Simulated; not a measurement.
# Ag4Y4, a composed functional: a self-consistent calculation at fixed positions

Program: an electronic-structure code (development build), plane waves with its own PAW datasets. The cell is strained, with displaced atoms. It was generated, and needn't be a real material.

## Input

Lengths are in Å, energies in eV and positions fractional. Keys for the starting density, mixing and convergence are left out.

```yaml
crystal:
  lattice:
    - [3.59339, 3.679003, -3.694164]
    - [-3.544816, 3.567274, 3.631009]
    - [3.604186, -0.007291, 3.69767]
  atoms:
    - { symbol: Ag, position: [0.987688, 0.011763, 0.977523] }
    - { symbol: Ag, position: [0.501918, 0.500423, 0.025063] }
    - { symbol: Ag, position: [0.746096, 0.245744, 0.477948] }
    - { symbol: Ag, position: [0.21967, 0.74658, 0.508635] }
    - { symbol: "Y", position: [0.253093, 0.237448, 0.505632] }
    - { symbol: "Y", position: [0.76054, 0.758858, 0.511823] }
    - { symbol: "Y", position: [0.48529, 0.991735, 0.004737] }
    - { symbol: "Y", position: [0.020638, 0.538437, 0.022453] }
kpoints:
  mp_grid: { grid: [3, 3, 4], shift: [0.5, 0.0, 0.5] }
magnetization:
  spin_polarized: false
scf:
  occupations: { method: fermi_dirac, width: 0.0875 }
  lower_state_search: "off"
hamiltonian:
  pseudopotentials: { kind: paw }
  xc: { exchange: r2scan, correlation: pbe }
basis:
  ecutwfc: 500
```

## Result

- Free energy: -45852.8617 eV per cell, -5731.6077 eV per atom (its zero depends on the PAW datasets)
- Energy extrapolated to zero smearing: -45852.8151 eV per cell
- Valence electrons: 120
- k-points at the start of the run: 18
- Spin: not polarised

Electrons near each atom are the smooth valence density's integral over a sphere (radii in Å: Ag 1.40, Y 1.40). The spheres may overlap, only waves up to 11 Å⁻¹ are summed, and the values aren't ionic charges.

| Atom | Electrons |
|---|---|
| Ag 1 | 18.17 |
| Ag 2 | 18.14 |
| Ag 3 | 18.12 |
| Ag 4 | 18.21 |
| Y 5 | 8.78 |
| Y 6 | 8.80 |
| Y 7 | 8.79 |
| Y 8 | 8.81 |

Long-wave Fourier components of the smooth valence density, as the integral over the cell of the density times exp(-iG·r), in electrons:

| h k l | d, Å | Re | Im |
|---|---|---|---|
| 1 0 0 | 5.973 | 3.15 | -0.14 |
| 0 1 0 | 5.851 | 1.46 | 1.34 |
| 0 0 1 | 5.162 | -0.24 | -2.15 |
| 1 -1 0 | 5.111 | 0.06 | -2.53 |
| 1 0 -1 | 3.939 | -5.19 | -4.22 |
| 0 1 1 | 3.896 | -3.46 | 5.89 |
| 1 0 1 | 3.873 | -0.56 | 3.60 |
| 0 1 -1 | 3.847 | 1.95 | -4.28 |
| 1 -1 -1 | 3.680 | 31.7 | 1.38 |
| 1 1 0 | 3.623 | 32.2 | 5.38 |
| 1 -1 1 | 3.586 | 31.0 | 6.80 |
| 2 -1 0 | 3.110 | -4.90 | 3.17 |
| 1 -2 0 | 3.058 | -1.75 | 4.56 |
| 2 0 0 | 2.986 | 0.56 | -3.21 |

This state isn't known to be the ground state.
